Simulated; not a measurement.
# Pt4Y2Bi2S2Sr, r2SCAN: a self-consistent calculation at fixed positions

Program: an electronic-structure code (development build), plane waves with its own PAW datasets. The cell is a stack of two films. It was generated, and needn't be a real material.

## Input

Lengths are in Å, energies in eV and positions fractional. Keys for the starting density, mixing and convergence are left out.

```yaml
crystal:
  lattice:
    - [5.188416, 0.029551, 0.014384]
    - [2.619799, 4.54946, -0.045791]
    - [0.037309, -0.158684, 13.169462]
  atoms:
    - { symbol: Pt, position: [0.017999, 0.319371, 0.295832] }
    - { symbol: Pt, position: [0.002912, 0.823047, 0.287626] }
    - { symbol: Pt, position: [0.4672, 0.358246, 0.287673] }
    - { symbol: Pt, position: [0.833094, 0.174117, 0.106301] }
    - { symbol: "Y", position: [0.176163, 0.487531, 0.070112] }
    - { symbol: "Y", position: [0.477743, 0.842321, 0.164075] }
    - { symbol: Bi, position: [0.924277, 0.826124, 0.464057] }
    - { symbol: Bi, position: [0.226757, 0.142113, 0.74621] }
    - { symbol: S, position: [0.887742, 0.812802, 0.684502] }
    - { symbol: S, position: [0.262634, 0.126752, 0.541575] }
    - { symbol: Sr, position: [0.574587, 0.485332, 0.898161] }
kpoints:
  mp_grid: { grid: [4, 4, 2], shift: [0.5, 0.0, 0.0] }
magnetization:
  spin_polarized: false
scf:
  occupations: { method: methfessel_paxton, width: 0.1891 }
  lower_state_search: "off"
hamiltonian:
  pseudopotentials: { kind: paw }
  xc: r2scan
basis:
  ecutwfc: 500
```

## Result

- Free energy: -88056.8199 eV per cell, -8005.1654 eV per atom (its zero depends on the PAW datasets)
- Energy extrapolated to zero smearing: -88056.8208 eV per cell
- Valence electrons: 146
- k-points at the start of the run: 16
- Spin: not polarised

Electrons near each atom are the smooth valence density's integral over a sphere (radii in Å: Pt 1.40, Y 1.40, Bi 1.40, S 1.32, Sr 1.40). The spheres may overlap, only waves up to 11 Å⁻¹ are summed, and the values aren't ionic charges.

| Atom | Electrons |
|---|---|
| Pt 1 | 17.13 |
| Pt 2 | 17.48 |
| Pt 3 | 17.21 |
| Pt 4 | 16.98 |
| Y 5 | 8.87 |
| Y 6 | 8.86 |
| Bi 7 | 12.79 |
| Bi 8 | 12.68 |
| S 9 | 5.04 |
| S 10 | 5.09 |
| Sr 11 | 8.02 |

Long-wave Fourier components of the smooth valence density, as its integral over the cell times exp(-iG·r), in electrons:

| h k l | d, Å | Re | Im |
|---|---|---|---|
| 0 0 1 | 13.166 | 0.69 | -51.5 |
| 0 0 2 | 6.583 | -34.9 | -0.95 |
| 0 1 0 | 4.534 | 4.43 | -16.9 |
| 1 1 0 | 4.525 | 7.21 | 13.9 |
| 1 0 0 | 4.481 | 25.7 | -4.30 |
| 0 0 3 | 4.389 | 8.92 | 0.50 |
| 0 1 -1 | 4.318 | -5.18 | -20.0 |
| 1 1 -1 | 4.289 | -4.30 | 3.77 |
| 1 1 1 | 4.271 | 31.4 | -27.1 |
| 1 0 1 | 4.264 | -6.06 | -9.11 |
| 0 1 1 | 4.255 | -15.6 | -4.31 |
| 1 0 -1 | 4.221 | -21.4 | 19.3 |
| 0 1 -2 | 3.776 | 3.48 | 27.3 |
| 1 1 -2 | 3.741 | 11.0 | 3.98 |

This state isn't known to be the ground state.
